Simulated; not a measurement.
# Pt2F8Pd, a composed functional: a self-consistent calculation at fixed positions

Program: an electronic-structure code (development build), plane waves with its own PAW datasets. The cell is a crystal's, with a point defect. It was generated, and needn't be a real material.

## Input

Lengths are in Å, energies in eV and positions fractional. Keys for the starting density, mixing and convergence are left out.

```yaml
crystal:
  lattice:
    - [-0.061571, 4.836635, 2.98613]
    - [0.001124, -4.736065, 2.822668]
    - [5.079528, -0.082666, -2.955141]
  atoms:
    - { symbol: Pt, position: [0.993322, 0.998488, 0.993955] }
    - { symbol: Pt, position: [0.755037, 0.260385, 0.501287] }
    - { symbol: F, position: [0.291135, 0.013411, 0.316413] }
    - { symbol: F, position: [0.676254, 0.956983, 0.672777] }
    - { symbol: F, position: [0.709415, 0.927173, 0.178364] }
    - { symbol: F, position: [0.751895, 0.52443, 0.810629] }
    - { symbol: F, position: [0.768483, 0.487195, 0.320659] }
    - { symbol: F, position: [0.165208, 0.445055, 0.672841] }
    - { symbol: F, position: [0.194987, 0.411133, 0.168581] }
    - { symbol: F, position: [0.246769, 0.014717, 0.822157] }
    - { symbol: Pd, position: [0.287327, 0.798121, 0.579833] }
kpoints:
  mp_grid: { grid: [4, 4, 4], shift: [0.0, 0.0, 0.5] }
magnetization:
  spin_polarized: false
scf:
  occupations: { method: methfessel_paxton, width: 0.2911 }
  lower_state_search: "off"
hamiltonian:
  pseudopotentials: { kind: paw }
  xc: { exchange: rpw86, correlation: pbe }
basis:
  ecutwfc: 420
```

## Result

- Free energy: -38727.8169 eV per cell, -3520.7106 eV per atom (its zero depends on the PAW datasets)
- Energy extrapolated to zero smearing: -38727.8116 eV per cell
- Valence electrons: 110
- k-points at the start of the run: 32
- Spin: not polarised

Electrons near each atom are the smooth valence density's integral over a sphere (radii in Å: Pt 1.40, F 0.96, Pd 1.40). The spheres may overlap, only waves up to 11 Å⁻¹ are summed, and the values aren't ionic charges.

| Atom | Electrons |
|---|---|
| Pt 1 | 17.29 |
| Pt 2 | 17.49 |
| F 3 | 6.70 |
| F 4 | 6.84 |
| F 5 | 6.65 |
| F 6 | 6.69 |
| F 7 | 6.77 |
| F 8 | 6.78 |
| F 9 | 6.76 |
| F 10 | 6.87 |
| Pd 11 | 18.12 |

Long-wave Fourier components of the smooth valence density, as its integral over the cell times exp(-iG·r), in electrons:

| h k l | d, Å | Re | Im |
|---|---|---|---|
| 0 0 1 | 5.048 | -13.2 | 7.80 |
| 1 -1 0 | 4.784 | -15.1 | -1.18 |
| 1 0 -1 | 4.553 | 10.2 | -1.72 |
| 1 0 0 | 4.467 | 11.1 | 0.85 |
| 0 1 -1 | 4.419 | 19.0 | 0.07 |
| 0 1 0 | 4.383 | 17.4 | -1.50 |
| 1 -1 -1 | 3.494 | 38.0 | 8.17 |
| 1 -1 1 | 3.451 | 39.1 | -4.86 |
| 1 1 -1 | 2.903 | -11.1 | 0.79 |
| 1 0 -2 | 2.830 | 17.9 | 1.76 |
| 0 1 -2 | 2.786 | 2.50 | -2.18 |
| 1 0 1 | 2.768 | 17.3 | -1.14 |
| 0 1 1 | 2.759 | 2.08 | 2.67 |
| 2 -1 -1 | 2.746 | 12.4 | -0.27 |

This state isn't known to be the ground state.
